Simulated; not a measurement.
# Be4Cu4, PBEsol +U: a self-consistent calculation at fixed positions

Program: an electronic-structure code (development build), plane waves with its own PAW datasets. The cell is strained, with displaced atoms. It was generated, and needn't be a real material.

## Input

Lengths are in Å, energies in eV and positions fractional. Keys for the starting density, mixing and convergence are left out.

```yaml
crystal:
  lattice:
    - [2.696783, 2.696789, -2.695485]
    - [-2.696723, 2.697318, 2.696074]
    - [2.69799, 0.000325, 2.697016]
  atoms:
    - { symbol: Be, position: [0.046103, 0.012802, 0.975472] }
    - { symbol: Be, position: [0.532324, 0.497854, 0.956914] }
    - { symbol: Be, position: [0.736024, 0.243692, 0.498177] }
    - { symbol: Be, position: [0.283386, 0.785161, 0.5714] }
    - { symbol: Cu, position: [0.195414, 0.255969, 0.53224] }
    - { symbol: Cu, position: [0.771242, 0.755219, 0.470628] }
    - { symbol: Cu, position: [0.509851, 0.980882, 0.005329] }
    - { symbol: Cu, position: [0.976379, 0.485553, 0.964769] }
kpoints:
  mp_grid: { grid: [4, 4, 5], shift: [0.0, 0.0, 0.0] }
magnetization:
  spin_polarized: false
scf:
  occupations: { method: fermi_dirac }
  lower_state_search: "off"
hamiltonian:
  pseudopotentials: { kind: paw }
  xc: pbesol
  hubbard:
    projectors: all-electron-ortho-atomic
    sites: [{ species: Cu, l: d, u: 6.91, j: 0.7 }]
basis:
  ecutwfc: 420
```

## Result

- Free energy: -26714.3975 eV per cell, -3339.2997 eV per atom (its zero depends on the PAW datasets)
- Energy extrapolated to zero smearing: -26714.3693 eV per cell
- Valence electrons: 84
- k-points at the start of the run: 42
- Spin: not polarised

Electrons near each atom are the smooth valence density's integral over a sphere (radii in Å: Be 1.31, Cu 1.40). The spheres may overlap, only waves up to 11 Å⁻¹ are summed, and the values aren't ionic charges.

| Atom | Electrons |
|---|---|
| Be 1 | 2.34 |
| Be 2 | 2.19 |
| Be 3 | 2.25 |
| Be 4 | 2.31 |
| Cu 5 | 19.08 |
| Cu 6 | 19.06 |
| Cu 7 | 19.10 |
| Cu 8 | 19.12 |

Eigenvalues of the Hubbard occupation matrices (for one spin):

- Cu 5 3d: 0.98 0.98 0.98 0.99 0.99
- Cu 6 3d: 0.98 0.98 0.98 0.99 0.99
- Cu 7 3d: 0.98 0.98 0.98 0.99 0.99
- Cu 8 3d: 0.98 0.98 0.98 0.99 0.99

Long-wave Fourier components of the smooth valence density, as the integral over the cell of the density times exp(-iG·r), in electrons:

| h k l | d, Å | Re | Im |
|---|---|---|---|
| 0 1 0 | 4.404 | 0.17 | 0.36 |
| 1 0 0 | 4.404 | 7.31 | 4.25 |
| 0 0 1 | 3.815 | 0.25 | 4.13 |
| 1 -1 0 | 3.813 | -0.99 | 5.84 |
| 1 0 1 | 2.884 | -1.78 | 6.19 |
| 0 1 -1 | 2.884 | -5.40 | 4.23 |
| 0 1 1 | 2.883 | 5.88 | -3.39 |
| 1 0 -1 | 2.883 | -12.1 | -2.03 |
| 1 -1 1 | 2.697 | -52.7 | -4.67 |
| 1 1 0 | 2.697 | -52.5 | -6.41 |
| 1 -1 -1 | 2.696 | -50.7 | 0.41 |
| 1 -2 0 | 2.300 | -5.44 | 2.29 |
| 2 -1 0 | 2.299 | 11.2 | -2.81 |
| 1 1 1 | 2.202 | 1.32 | -4.20 |

This state isn't known to be the ground state.
